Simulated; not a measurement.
# P4C2Si2, r2SCAN: a self-consistent calculation at fixed positions

Program: an electronic-structure code (development build), plane waves with its own PAW datasets. The cell is a known structure type with other elements put in, at an estimated volume, with no exact symmetry. It was generated, and needn't be a real material.

## Input

Lengths are in Å, energies in eV and positions fractional. Keys for the starting density, mixing and convergence are left out.

```yaml
crystal:
  lattice:
    - [0.06698021, 5.5200445, -0.04943104]
    - [5.503895, 0.06698021, -0.00803027]
    - [2.79252192, 2.83712432, -4.91888419]
  atoms:
    - { symbol: P, position: [0.436894, 0.42036, 0.659666] }
    - { symbol: P, position: [0.642026, 0.083402, 0.243165] }
    - { symbol: P, position: [0.870264, 0.907794, 0.737044] }
    - { symbol: P, position: [0.178981, 0.598555, 0.25689] }
    - { symbol: C, position: [0.535416, 0.526689, 0.963646] }
    - { symbol: C, position: [0.264937, 0.749948, 0.488563] }
    - { symbol: Si, position: [0.989388, 0.991836, 0.99098] }
    - { symbol: Si, position: [0.788177, 0.234762, 0.509304] }
kpoints:
  mp_grid: { grid: [4, 4, 4], shift: [0.0, 0.0, 0.5] }
magnetization:
  spin_polarized: false
scf:
  occupations: { method: fermi_dirac }
  lower_state_search: "off"
hamiltonian:
  pseudopotentials: { kind: paw }
  xc: r2scan
basis:
  ecutwfc: 500
```

## Result

- Free energy: -4808.0175 eV per cell, -601.0022 eV per atom (its zero depends on the PAW datasets)
- Energy extrapolated to zero smearing: -4807.9773 eV per cell
- Valence electrons: 36
- k-points at the start of the run: 32
- Spin: not polarised

Electrons near each atom are the smooth valence density's integral over a sphere (radii in Å: P 1.39, C 1.06, Si 1.40). The spheres may overlap, only waves up to 11 Å⁻¹ are summed, and the values aren't ionic charges.

| Atom | Electrons |
|---|---|
| P 1 | 4.45 |
| P 2 | 4.53 |
| P 3 | 4.91 |
| P 4 | 4.41 |
| C 5 | 3.22 |
| C 6 | 3.35 |
| Si 7 | 3.52 |
| Si 8 | 3.93 |

Long-wave Fourier components of the smooth valence density, as its integral over the cell times exp(-iG·r), in electrons:

| h k l | d, Å | Re | Im |
|---|---|---|---|
| 0 0 1 | 4.890 | -2.15 | 0.32 |
| 1 0 1 | 4.843 | -1.95 | 2.26 |
| 0 1 1 | 4.801 | 0.66 | -0.10 |
| 0 1 0 | 4.790 | -0.45 | 1.88 |
| 1 0 0 | 4.770 | -1.90 | 0.80 |
| 1 1 1 | 3.945 | -0.18 | 0.86 |
| 1 -1 0 | 3.850 | 0.54 | 3.28 |
| 1 1 2 | 3.092 | 7.54 | -6.88 |
| 1 1 0 | 3.048 | 8.05 | 5.70 |
| 1 -1 1 | 3.041 | 6.56 | 6.43 |
| 1 -1 -1 | 3.009 | 4.11 | -7.49 |
| 1 0 2 | 2.829 | -1.03 | -1.11 |
| 0 1 2 | 2.808 | -2.88 | 0.78 |
| 0 1 -1 | 2.801 | -0.63 | -0.31 |

This state isn't known to be the ground state.
